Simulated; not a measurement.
# S4Nb2Sn2, LDA: a self-consistent calculation at fixed positions

Program: an electronic-structure code (development build), plane waves with its own PAW datasets. The cell is strained, with displaced atoms. It was generated, and needn't be a real material.

## Input

Lengths are in Å, energies in eV and positions fractional. Keys for the starting density, mixing and convergence are left out.

```yaml
crystal:
  lattice:
    - [3.410823, -0.060603, -0.02803]
    - [-1.757895, 2.875291, -0.071953]
    - [-0.146473, -0.518731, 17.394522]
  atoms:
    - { symbol: S, position: [0.010931, 0.011133, 0.157999] }
    - { symbol: S, position: [0.99805, 0.020577, 0.656246] }
    - { symbol: S, position: [0.035825, 0.001473, 0.341601] }
    - { symbol: S, position: [0.974426, 0.987562, 0.842432] }
    - { symbol: Nb, position: [0.312587, 0.661898, 0.247734], spin: 1, spin_axis: [-0.46198, -0.88685, -0.00852] }
    - { symbol: Nb, position: [0.664014, 0.334543, 0.745544], spin: 1, spin_axis: [0.62232, -0.68719, -0.37481] }
    - { symbol: Sn, position: [0.966995, 0.986823, 0.002383] }
    - { symbol: Sn, position: [0.975924, 0.986829, 0.499037] }
kpoints:
  mp_grid: { grid: [6, 6, 1], shift: [0.5, 0.0, 0.0] }
magnetization:
  noncollinear: true
  spin_orbit: false
scf:
  occupations: { method: fermi_dirac, width: 0.1159 }
hamiltonian:
  pseudopotentials: { kind: paw }
  xc: lda
basis:
  ecutwfc: 420
```

## Result

- Free energy: -24129.4919 eV per cell, -3016.1865 eV per atom (its zero depends on the PAW datasets)
- Energy extrapolated to zero smearing: -24129.4359 eV per cell
- Valence electrons: 78
- k-points at the start of the run: 18
- Spin: spinor wavefunctions, with every site's spin moment under 0.01 μB

Electrons near each atom are the smooth valence density's integral over a sphere (radii in Å: S 1.32, Nb 1.40, Sn 1.40). The spheres may overlap, only waves up to 11 Å⁻¹ are summed, and the values aren't ionic charges.

| Atom | Electrons |
|---|---|
| S 1 | 5.50 |
| S 2 | 5.48 |
| S 3 | 5.41 |
| S 4 | 5.37 |
| Nb 5 | 11.48 |
| Nb 6 | 11.44 |
| Sn 7 | 12.12 |
| Sn 8 | 12.12 |

Long-wave Fourier components of the smooth valence density, as the integral over the cell of the density times exp(-iG·r), in electrons:

| h k l | d, Å | Re | Im |
|---|---|---|---|
| 0 0 1 | 17.369 | -0.20 | -0.34 |
| 0 0 2 | 8.684 | -6.59 | -1.26 |
| 0 0 3 | 5.790 | 0.41 | -0.47 |
| 0 0 4 | 4.342 | 28.1 | 1.06 |
| 0 0 5 | 3.474 | -0.46 | -1.09 |
| 1 -1 0 | 2.972 | 19.0 | 1.12 |
| 1 -1 1 | 2.937 | 10.3 | 1.42 |
| 1 -1 -1 | 2.921 | -10.2 | 0.37 |
| 0 0 6 | 2.895 | 12.3 | -1.92 |
| 1 0 0 | 2.876 | 19.1 | 2.05 |
| 1 0 -1 | 2.859 | 12.3 | 1.57 |
| 0 1 0 | 2.840 | 18.2 | 0.89 |
| 0 1 -1 | 2.830 | -10.7 | 0.50 |
| 1 -1 2 | 2.825 | 18.7 | 1.96 |

This state isn't known to be the ground state.
